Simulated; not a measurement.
# LaCu, a composed functional: a self-consistent calculation at fixed positions

Program: an electronic-structure code (development build), plane waves with its own PAW datasets. The cell is a known structure type with other elements put in, then strained and with its atoms displaced. It was generated, and needn't be a real material.

## Input

Lengths are in Å, energies in eV and positions fractional. Keys for the starting density, mixing and convergence are left out.

```yaml
crystal:
  lattice:
    - [3.708876, -0.00765, 0.037776]
    - [-0.00765, 3.660372, -0.006676]
    - [0.037776, -0.006676, 3.675995]
  atoms:
    - { symbol: La, position: [0.492092, 0.518502, 0.488197] }
    - { symbol: Cu, position: [0.015475, 0.033197, 0.971991], spin: 1.0 }
kpoints:
  mp_grid: { grid: [3, 3, 3], shift: [0, 0, 0] }
magnetization:
  spin_polarized: true
scf:
  occupations: { method: cold, width: 0.1487 }
hamiltonian:
  pseudopotentials: { kind: paw }
  xc:
    exchange: pbe
    correlation: pbe
    exx: [{ coeff: 0.219, omega: 0.607 }, { coeff: 0.054 }]
basis:
  ecutwfc: 420
```

## Result

The hybrid ran on the mesh above. Its free energy and density were then corrected to a 5×5×5 mesh, by adding the change that a PBE run showed between the two meshes.

- Free energy: -12878.2492 eV per cell, -6439.1246 eV per atom (its zero depends on the PAW datasets)
- Valence electrons: 30
- k-points at the start of the run: 14
- Spin: collinear
- Total spin moment of the cell: about -0.1 μB

Electrons near each atom are the smooth valence density's integral over a sphere (radii in Å: La 1.40, Cu 1.40). The spheres may overlap, only waves up to 11 Å⁻¹ are summed, and the values aren't ionic charges. The spin moments are the program's own, from other spheres that don't overlap.

| Atom | Electrons | Spin moment, μB |
|---|---|---|
| La 1 | 8.18 | 0.12 |
| Cu 2 | 18.44 | 0.13 |

Long-wave Fourier components of the smooth valence density, as its integral over the cell times exp(-iG·r), in electrons:

| h k l | d, Å | Re | Im |
|---|---|---|---|
| 1 0 0 | 3.708 | 10.5 | -1.82 |
| 0 0 1 | 3.675 | 10.3 | 2.39 |
| 0 1 0 | 3.660 | 10.3 | -2.67 |
| 1 0 1 | 2.638 | 16.7 | 1.46 |
| 1 -1 0 | 2.610 | 16.5 | 2.01 |
| 1 1 0 | 2.600 | 15.9 | -4.29 |
| 0 1 -1 | 2.598 | 15.5 | -5.66 |
| 0 1 1 | 2.589 | 16.5 | -0.56 |
| 1 0 -1 | 2.584 | 16.0 | -3.73 |
| 1 -1 1 | 2.146 | 9.63 | 2.94 |
| 1 1 1 | 2.134 | 9.95 | -1.56 |
| 1 -1 -1 | 2.111 | 10.0 | -0.93 |
| 1 1 -1 | 2.111 | 8.68 | -5.23 |
| 2 0 0 | 1.854 | 11.5 | -1.99 |

This state isn't known to be the ground state.
